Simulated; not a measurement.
# Cr2O4, LDA +U: a self-consistent calculation at fixed positions

Program: an electronic-structure code (development build), plane waves with its own PAW datasets. The cell is a known structure type with other elements put in, at an estimated volume. It was generated, and needn't be a real material.

## Input

Lengths are in Å, energies in eV and positions fractional. Keys for the starting density, mixing and convergence are left out.

```yaml
crystal:
  lattice:
    - [4.42967658, 0.0, 0.0]
    - [0.0, 4.42967658, 0.0]
    - [0.0, 0.0, 2.91185532]
  atoms:
    - { symbol: Cr, position: [0.0, 0.0, 0.0], spin: 2.0 }
    - { symbol: Cr, position: [0.5, 0.5, 0.5], spin: 2.0 }
    - { symbol: O, position: [0.304, 0.304, 0.0] }
    - { symbol: O, position: [0.696, 0.696, 0.0] }
    - { symbol: O, position: [0.804, 0.196, 0.5] }
    - { symbol: O, position: [0.196, 0.804, 0.5] }
kpoints:
  mp_grid: { grid: [4, 4, 6], shift: [0.5, 0.5, 0.5] }
magnetization:
  spin_polarized: true
scf:
  occupations: { method: fermi_dirac, width: 0.0901 }
hamiltonian:
  pseudopotentials: { kind: paw }
  xc: lda
  hubbard:
    projectors: all-electron-ortho-atomic
    sites: [{ species: Cr, l: d, u_eff: 3.07 }]
basis:
  ecutwfc: 420
```

## Result

- Free energy: -8863.3779 eV per cell, -1477.2297 eV per atom (its zero depends on the PAW datasets)
- Energy extrapolated to zero smearing: -8863.3621 eV per cell
- Valence electrons: 52
- k-points at the start of the run: 9
- Spin: collinear
- Total spin moment of the cell: about 4.0 μB

Electrons near each atom are the smooth valence density's integral over a sphere (radii in Å: Cr 1.40, O 0.95). The spheres may overlap, only waves up to 11 Å⁻¹ are summed, and the values aren't ionic charges. The spin moments are the program's own, from other spheres that don't overlap.

| Atom | Electrons | Spin moment, μB |
|---|---|---|
| Cr 1 | 14.72 | 1.93 |
| Cr 2 | 14.72 | 1.93 |
| O 3 | 5.71 | -0.18 |
| O 4 | 5.71 | -0.18 |
| O 5 | 5.71 | -0.18 |
| O 6 | 5.71 | -0.18 |

Long-wave Fourier components of the smooth valence density, as its integral over the cell times exp(-iG·r), in electrons:

| h k l | d, Å | Re | Im |
|---|---|---|---|
| 1 1 0 | 3.132 | 20.9 | 0.00 |
| 1 -1 0 | 3.132 | 20.9 | 0.00 |
| 0 1 1 | 2.433 | 10.8 | 0.00 |
| 0 1 -1 | 2.433 | 10.8 | 0.00 |
| 1 0 1 | 2.433 | 10.8 | 0.00 |
| 1 0 -1 | 2.433 | 10.8 | 0.00 |
| 0 2 0 | 2.215 | 4.00 | 0.00 |
| 2 0 0 | 2.215 | 4.00 | 0.00 |
| 1 1 1 | 2.133 | -11.6 | 0.00 |
| 1 1 -1 | 2.133 | -11.6 | 0.00 |
| 1 -1 1 | 2.133 | 11.6 | 0.00 |
| 1 -1 -1 | 2.133 | 11.6 | 0.00 |
| 1 2 0 | 1.981 | 7.05 | 0.00 |
| 1 -2 0 | 1.981 | -7.05 | 0.00 |

This state isn't known to be the ground state.
